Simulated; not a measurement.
# Au2Sb4Ga, a composed functional: a self-consistent calculation at fixed positions

Program: an electronic-structure code (development build), plane waves with its own PAW datasets. The cell is a crystal's, with a point defect. It was generated, and needn't be a real material.

## Input

Lengths are in Å, energies in eV and positions fractional. Keys for the starting density, mixing and convergence are left out.

```yaml
crystal:
  lattice:
    - [-3.415642, -0.0427, 3.606744]
    - [3.394184, 0.036916, 3.585285]
    - [0.079616, 6.90156, -0.005785]
  atoms:
    - { symbol: Au, position: [0.996583, 0.096308, 0.002179] }
    - { symbol: Au, position: [0.502598, 0.492435, 0.500761] }
    - { symbol: Sb, position: [0.932046, 0.534681, 0.262768] }
    - { symbol: Sb, position: [0.48506, 0.001943, 0.734377] }
    - { symbol: Sb, position: [0.026505, 0.510231, 0.731909] }
    - { symbol: Sb, position: [0.500578, 0.986036, 0.246369] }
    - { symbol: Ga, position: [0.005334, 0.015613, 0.473052] }
kpoints:
  mp_grid: { grid: [2, 2, 2], shift: [0, 0, 0] }
magnetization:
  spin_polarized: false
scf:
  occupations: { method: methfessel_paxton, width: 0.283 }
hamiltonian:
  pseudopotentials: { kind: paw }
  xc:
    exchange: pbe
    correlation: pbe
    exx: [{ coeff: 0.328, omega: 0.77 }, { coeff: 0.13 }]
basis:
  ecutwfc: 420
```

## Result

The hybrid ran on the mesh above. Its free energy and density were then corrected to a 4×4×3 mesh, by adding the change that a PBE run showed between the two meshes.

- Free energy: -56042.6515 eV per cell, -8006.0931 eV per atom (its zero depends on the PAW datasets)
- Valence electrons: 111
- k-points at the start of the run: 8
- Spin: not polarised

Electrons near each atom are the smooth valence density's integral over a sphere (radii in Å: Au 1.40, Sb 1.40, Ga 1.40). The spheres may overlap, only waves up to 11 Å⁻¹ are summed, and the values aren't ionic charges.

| Atom | Electrons |
|---|---|
| Au 1 | 17.84 |
| Au 2 | 17.92 |
| Sb 3 | 13.05 |
| Sb 4 | 12.93 |
| Sb 5 | 12.99 |
| Sb 6 | 12.98 |
| Ga 7 | 11.90 |

Long-wave Fourier components of the smooth valence density, as its integral over the cell times exp(-iG·r), in electrons:

| h k l | d, Å | Re | Im |
|---|---|---|---|
| 0 0 1 | 6.900 | -15.3 | -2.27 |
| 1 0 0 | 4.959 | 9.93 | 2.12 |
| 0 1 0 | 4.929 | 8.50 | -6.54 |
| 1 0 -1 | 4.062 | 10.2 | 1.51 |
| 0 1 1 | 4.041 | 19.8 | -8.92 |
| 1 0 1 | 3.993 | 24.5 | -0.76 |
| 0 1 -1 | 3.981 | 14.7 | -4.53 |
| 1 1 0 | 3.596 | -5.25 | -9.76 |
| 0 0 2 | 3.450 | -3.32 | -0.24 |
| 1 -1 0 | 3.404 | -3.71 | 2.39 |
| 1 1 -1 | 3.191 | -4.39 | -4.54 |
| 1 1 1 | 3.187 | -13.0 | -7.52 |
| 1 -1 -1 | 3.081 | -4.68 | 11.0 |
| 1 -1 1 | 3.025 | -13.2 | 4.34 |

This state isn't known to be the ground state.
